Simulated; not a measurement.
# Mn2V2As2, a composed functional: a self-consistent calculation at fixed positions

Program: an electronic-structure code (development build), plane waves with its own PAW datasets. The cell matches entry 1008988 of the Crystallography Open Database, at 0.977 times its volume per atom.

## Input

Lengths are in Å, energies in eV and positions fractional. Keys for the starting density, mixing and convergence are left out.

```yaml
crystal:
  lattice:
    - [3.693067, 0.0, 0.0]
    - [0.0, 3.693067, 0.0]
    - [0.0, 0.0, 6.432605]
  atoms:
    - { symbol: Mn, position: [0.0, 0.5, 0.351] }
    - { symbol: Mn, position: [0.5, 0.0, 0.649] }
    - { symbol: V, position: [0.0, 0.0, 0.0] }
    - { symbol: V, position: [0.5, 0.5, 0.0] }
    - { symbol: As, position: [0.0, 0.5, 0.727] }
    - { symbol: As, position: [0.5, 0.0, 0.273] }
kpoints:
  mp_grid: { grid: [3, 3, 2], shift: [0, 0, 0] }
magnetization:
  spin_polarized: false
scf:
  occupations: { method: gaussian, width: 0.039 }
hamiltonian:
  pseudopotentials: { kind: paw }
  xc:
    exchange: hjs_pbesol
    correlation: pbesol
    exx: { coeff: 0.22, omega: 0.157 }
basis:
  ecutwfc: 420
```

## Result

The hybrid ran on the mesh above. Its free energy and density were then corrected to a 5×5×3 mesh, by adding the change that a PBEsol run showed between the two meshes.

- Free energy: -23180.2671 eV per cell, -3863.3778 eV per atom (its zero depends on the PAW datasets)
- Valence electrons: 86
- k-points at the start of the run: 6
- Spin: not polarised

Electrons near each atom are the smooth valence density's integral over a sphere (radii in Å: Mn 1.40, V 1.40, As 1.40). The spheres may overlap, only waves up to 11 Å⁻¹ are summed, and the values aren't ionic charges.

| Atom | Electrons |
|---|---|
| Mn 1 | 14.45 |
| Mn 2 | 14.45 |
| V 3 | 12.45 |
| V 4 | 12.45 |
| As 5 | 14.46 |
| As 6 | 14.46 |

Long-wave Fourier components of the smooth valence density, as its integral over the cell times exp(-iG·r), in electrons:

| h k l | d, Å | Re | Im |
|---|---|---|---|
| 0 0 1 | 6.433 | 3.10 | 0.00 |
| 0 0 2 | 3.216 | -9.05 | 0.00 |
| 0 1 1 | 3.203 | 0.00 | -3.22 |
| 0 1 -1 | 3.203 | 0.00 | 3.22 |
| 1 0 1 | 3.203 | 0.00 | 3.22 |
| 1 0 -1 | 3.203 | 0.00 | -3.22 |
| 1 1 0 | 2.611 | -22.3 | 0.00 |
| 1 -1 0 | 2.611 | -22.3 | 0.00 |
| 0 1 2 | 2.425 | 0.00 | -12.1 |
| 0 1 -2 | 2.425 | 0.00 | 12.1 |
| 1 0 2 | 2.425 | 0.00 | 12.1 |
| 1 0 -2 | 2.425 | 0.00 | -12.1 |
| 1 1 1 | 2.420 | 26.7 | 0.00 |
| 1 1 -1 | 2.420 | 26.7 | 0.00 |

This state isn't known to be the ground state.
